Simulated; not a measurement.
# MnCl2, r2SCAN: a self-consistent calculation at fixed positions

Program: an electronic-structure code (development build), plane waves with its own PAW datasets. The cell is a slab in vacuum. It was generated, and needn't be a real material.

## Input

Lengths are in Å, energies in eV and positions fractional. Keys for the starting density, mixing and convergence are left out.

```yaml
crystal:
  lattice:
    - [3.515856, 0.0, 0.0]
    - [-1.581932, 3.173858, 0.0]
    - [0.0, 0.0, 19.87864681]
  atoms:
    - { symbol: Mn, position: [0.848699, 0.151117, 0.50232295] }
    - { symbol: Cl, position: [0.176949, 0.839266, 0.4275945] }
    - { symbol: Cl, position: [0.560092, 0.499005, 0.5724055] }
kpoints:
  mp_grid: { grid: [6, 6, 1], shift: [0.5, 0.5, 0.0] }
magnetization:
  spin_polarized: true
scf:
  occupations: { method: cold, width: 0.1538 }
hamiltonian:
  pseudopotentials: { kind: paw }
  xc: r2scan
efield:
  axis: 3
  dipole_correction: true
  amplitude: -0.067
basis:
  ecutwfc: 500
```

## Result

- Free energy: -6075.7469 eV per cell, -2025.2490 eV per atom (its zero depends on the PAW datasets)
- Energy extrapolated to zero smearing: -6075.7469 eV per cell
- Valence electrons: 29
- k-points at the start of the run: 18
- Spin: collinear
- Total spin moment of the cell: about 5.0 μB

Electrons near each atom are the smooth valence density's integral over a sphere (radii in Å: Mn 1.40, Cl 1.28). The spheres may overlap, only waves up to 11 Å⁻¹ are summed, and the values aren't ionic charges. The spin moments are the program's own, from other spheres that don't overlap.

| Atom | Electrons | Spin moment, μB |
|---|---|---|
| Mn 1 | 13.96 | 4.34 |
| Cl 2 | 6.27 | 0.11 |
| Cl 3 | 6.31 | 0.10 |

Long-wave Fourier components of the smooth valence density, as its integral over the cell times exp(-iG·r), in electrons:

| h k l | d, Å | Re | Im |
|---|---|---|---|
| 0 0 1 | 19.879 | -27.2 | 0.21 |
| 0 0 2 | 9.939 | 22.3 | -0.41 |
| 0 0 3 | 6.626 | -16.0 | 0.58 |
| 0 0 4 | 4.970 | 9.97 | -0.73 |
| 0 0 5 | 3.976 | -5.65 | 0.84 |
| 0 0 6 | 3.313 | 3.58 | -0.94 |
| 0 1 0 | 3.174 | 4.41 | -5.45 |
| 1 0 0 | 3.147 | 4.32 | 6.64 |
| 0 1 1 | 3.134 | -3.05 | 3.34 |
| 0 1 -1 | 3.134 | -6.08 | 8.17 |
| 1 0 1 | 3.108 | -6.66 | -8.93 |
| 1 0 -1 | 3.108 | -2.32 | -4.68 |
| 0 1 2 | 3.023 | 2.37 | -2.44 |
| 0 1 -2 | 3.023 | 7.62 | -10.7 |

This state isn't known to be the ground state.
